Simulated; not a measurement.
# P2I6N, PBE: a self-consistent calculation at fixed positions

Program: an electronic-structure code (development build), plane waves with its own PAW datasets. The cell is a crystal's, with a point defect. It was generated, and needn't be a real material.

## Input

Lengths are in Å, energies in eV and positions fractional. Keys for the starting density, mixing and convergence are left out.

```yaml
crystal:
  lattice:
    - [3.180971, -2.47994, -5.947952]
    - [-0.00616, 4.017633, -5.95848]
    - [5.208444, 6.501803, 0.000475]
  atoms:
    - { symbol: P, position: [0.209189, 0.589385, 0.592398] }
    - { symbol: P, position: [0.797044, 0.373647, 0.422567] }
    - { symbol: I, position: [0.430501, 0.828856, 0.24628] }
    - { symbol: I, position: [0.746769, 0.180055, 0.241951] }
    - { symbol: I, position: [0.058466, 0.496253, 0.253972] }
    - { symbol: I, position: [0.56301, 0.201113, 0.742722] }
    - { symbol: I, position: [0.243387, 0.819548, 0.749823] }
    - { symbol: I, position: [0.923579, 0.508879, 0.741849] }
    - { symbol: "N", position: [0.561155, 0.925546, 0.498984] }
kpoints:
  mp_grid: { grid: [3, 4, 3], shift: [0.5, 0.0, 0.5] }
magnetization:
  spin_polarized: true
scf:
  occupations: { method: fermi_dirac }
hamiltonian:
  pseudopotentials: { kind: paw }
  xc: pbe
total_charge: 1
basis:
  ecutwfc: 420
```

## Result

- Free energy: -46972.3891 eV per cell, -5219.1543 eV per atom (its zero depends on the PAW datasets)
- Energy extrapolated to zero smearing: -46972.3332 eV per cell
- Valence electrons: 116
- k-points at the start of the run: 19
- Spin: collinear
- Total spin moment of the cell: about 2.0 μB

Electrons near each atom are the smooth valence density's integral over a sphere (radii in Å: P 1.39, I 1.40, N 1.02). The spheres may overlap, only waves up to 11 Å⁻¹ are summed, and the values aren't ionic charges. The spin moments are the program's own, from other spheres that don't overlap.

| Atom | Electrons | Spin moment, μB |
|---|---|---|
| P 1 | 4.21 | 0.00 |
| P 2 | 4.04 | 0.00 |
| I 3 | 14.91 | 0.02 |
| I 4 | 14.95 | 0.05 |
| I 5 | 14.97 | 0.00 |
| I 6 | 15.03 | 0.01 |
| I 7 | 14.96 | 0.03 |
| I 8 | 14.92 | -0.02 |
| N 9 | 4.11 | 1.69 |

Long-wave Fourier components of the smooth valence density, as its integral over the cell times exp(-iG·r), in electrons:

| h k l | d, Å | Re | Im |
|---|---|---|---|
| 0 0 1 | 7.231 | -12.4 | 0.20 |
| 1 0 0 | 6.029 | -1.94 | 2.53 |
| 0 1 1 | 6.001 | -0.93 | -4.06 |
| 1 1 0 | 5.955 | -1.60 | -0.32 |
| 0 1 0 | 5.427 | -6.74 | 0.81 |
| 1 1 1 | 5.410 | -5.55 | 2.65 |
| 1 0 -1 | 5.385 | -6.93 | -1.48 |
| 1 0 1 | 4.125 | 9.06 | -1.44 |
| 0 1 2 | 4.088 | 7.29 | 1.71 |
| 1 1 -1 | 4.066 | 11.1 | -2.68 |
| 1 -1 -1 | 3.618 | -28.8 | -4.97 |
| 0 0 2 | 3.615 | -63.3 | -3.56 |
| 1 2 1 | 3.593 | -24.4 | 2.57 |
| 2 1 0 | 3.593 | -26.8 | -2.37 |

This state isn't known to be the ground state.
